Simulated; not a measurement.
# Co5La, a composed functional: a self-consistent calculation at fixed positions

Program: an electronic-structure code (development build), plane waves with its own PAW datasets. The cell is a known structure type with other elements put in, then strained and with its atoms displaced. It was generated, and needn't be a real material.

## Input

Lengths are in Å, energies in eV and positions fractional. Keys for the starting density, mixing and convergence are left out.

```yaml
crystal:
  lattice:
    - [4.983394, -0.01389, -0.004076]
    - [-2.503726, 4.34313, -0.012257]
    - [-0.003303, -0.013376, 4.07792]
  atoms:
    - { symbol: Co, position: [0.331366, 0.664578, 0.001938], spin: 3.0 }
    - { symbol: Co, position: [0.655644, 0.320846, 0.995827], spin: 3.0 }
    - { symbol: Co, position: [0.496181, 0.000877, 0.500843], spin: 3.0 }
    - { symbol: Co, position: [0.513867, 0.506274, 0.507782], spin: 3.0 }
    - { symbol: Co, position: [0.010945, 0.512591, 0.507428], spin: 3.0 }
    - { symbol: La, position: [0.992988, 0.995703, 0.006752] }
kpoints:
  mp_grid: { grid: [3, 3, 3], shift: [0, 0, 0] }
magnetization:
  spin_polarized: true
scf:
  occupations: { method: fermi_dirac }
hamiltonian:
  pseudopotentials: { kind: paw }
  xc:
    exchange: pbe
    correlation: pbe
    exx: { coeff: 0.44, omega: 0.145 }
basis:
  ecutwfc: 420
```

## Result

The hybrid ran on the mesh above. Its density was then corrected to a 4×4×5 mesh, by adding the change that a PBE run showed between the two meshes.

- Free energy: -31874.9863 eV per cell, -5312.4977 eV per atom (its zero depends on the PAW datasets)
- Energy extrapolated to zero smearing: -31874.9720 eV per cell
- Valence electrons: 96
- k-points at the start of the run: 14
- Spin: collinear
- Total spin moment of the cell: about 8.6 μB

Electrons near each atom are the smooth valence density's integral over a sphere (radii in Å: Co 1.39, La 1.40). The spheres may overlap, only waves up to 11 Å⁻¹ are summed, and the values aren't ionic charges. The spin moments are the program's own, from other spheres that don't overlap.

| Atom | Electrons | Spin moment, μB |
|---|---|---|
| Co 1 | 16.79 | 1.98 |
| Co 2 | 16.78 | 1.96 |
| Co 3 | 16.85 | 1.98 |
| Co 4 | 16.82 | 2.05 |
| Co 5 | 16.82 | 1.98 |
| La 6 | 8.31 | -0.24 |

Long-wave Fourier components of the smooth valence density, as its integral over the cell times exp(-iG·r), in electrons:

| h k l | d, Å | Re | Im |
|---|---|---|---|
| 0 1 0 | 4.336 | -21.8 | 1.20 |
| 1 -1 0 | 4.331 | -22.8 | -1.10 |
| 1 0 0 | 4.310 | -23.3 | -0.41 |
| 0 0 1 | 4.078 | -8.11 | 1.39 |
| 0 1 -1 | 2.980 | 4.18 | -0.49 |
| 1 -1 1 | 2.972 | 4.34 | 0.94 |
| 1 0 -1 | 2.969 | 3.71 | 0.08 |
| 1 -1 -1 | 2.966 | 3.37 | 1.52 |
| 0 1 1 | 2.961 | 4.79 | -3.20 |
| 1 0 1 | 2.955 | 2.83 | -0.65 |
| 1 -2 0 | 2.506 | 14.1 | -0.45 |
| 1 1 0 | 2.494 | 13.9 | 2.16 |
| 2 -1 0 | 2.492 | 14.1 | 3.75 |
| 0 2 0 | 2.168 | 21.1 | -3.47 |

This state isn't known to be the ground state.
